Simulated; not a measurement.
# PbF6Zr, a composed functional: a self-consistent calculation at fixed positions

Program: an electronic-structure code (development build), plane waves with its own PAW datasets. The cell is a known structure type with other elements put in, then strained and with its atoms displaced. It was generated, and needn't be a real material.

## Input

Lengths are in Å, energies in eV and positions fractional. Keys for the starting density, mixing and convergence are left out.

```yaml
crystal:
  lattice:
    - [5.420945, -0.027866, 0.021956]
    - [-2.734605, 4.791481, 0.007668]
    - [-2.697873, 1.626692, 5.140453]
  atoms:
    - { symbol: Pb, position: [0.008815, 0.000715, 0.996198] }
    - { symbol: F, position: [0.241078, 0.096872, 0.797983] }
    - { symbol: F, position: [0.901247, 0.366134, 0.776655] }
    - { symbol: F, position: [0.628665, 0.756103, 0.784564] }
    - { symbol: F, position: [0.762059, 0.891909, 0.22546] }
    - { symbol: F, position: [0.095451, 0.642484, 0.209224] }
    - { symbol: F, position: [0.360547, 0.24446, 0.20942] }
    - { symbol: Zr, position: [0.51939, 0.494993, 0.508268] }
kpoints:
  mp_grid: { grid: [4, 4, 4], shift: [0.5, 0.5, 0.5] }
magnetization:
  spin_polarized: false
scf:
  occupations: { method: cold, width: 0.0635 }
  lower_state_search: "off"
hamiltonian:
  pseudopotentials: { kind: paw }
  xc: { exchange: pbe, correlation: pbe }
basis:
  ecutwfc: 420
```

## Result

- Free energy: -20939.7408 eV per cell, -2617.4676 eV per atom (its zero depends on the PAW datasets)
- Energy extrapolated to zero smearing: -20939.7405 eV per cell
- Valence electrons: 68
- k-points at the start of the run: 32
- Spin: not polarised

Electrons near each atom are the smooth valence density's integral over a sphere (radii in Å: Pb 1.40, F 0.96, Zr 1.40). The spheres may overlap, only waves up to 11 Å⁻¹ are summed, and the values aren't ionic charges.

| Atom | Electrons |
|---|---|
| Pb 1 | 13.02 |
| F 2 | 6.83 |
| F 3 | 6.73 |
| F 4 | 6.72 |
| F 5 | 6.73 |
| F 6 | 6.75 |
| F 7 | 6.75 |
| Zr 8 | 9.63 |

Long-wave Fourier components of the smooth valence density, as its integral over the cell times exp(-iG·r), in electrons:

| h k l | d, Å | Re | Im |
|---|---|---|---|
| 0 0 1 | 5.145 | 10.7 | 0.63 |
| 0 1 0 | 4.553 | 4.35 | 0.33 |
| 1 -1 -1 | 4.523 | 5.75 | 0.04 |
| 1 0 0 | 4.505 | 4.76 | 0.28 |
| 0 1 1 | 4.076 | 22.0 | -0.41 |
| 1 -1 0 | 4.042 | 21.8 | -2.09 |
| 1 0 -1 | 3.991 | 21.0 | -2.18 |
| 1 0 1 | 2.997 | 10.1 | -2.91 |
| 0 1 -1 | 2.990 | 9.96 | 0.25 |
| 1 -1 -2 | 2.987 | 10.4 | -2.58 |
| 1 -2 -1 | 2.758 | -1.37 | -1.44 |
| 1 1 0 | 2.734 | -2.63 | -1.26 |
| 2 -1 -1 | 2.710 | -4.11 | -2.27 |
| 0 1 2 | 2.602 | 1.05 | 1.59 |

This state isn't known to be the ground state.
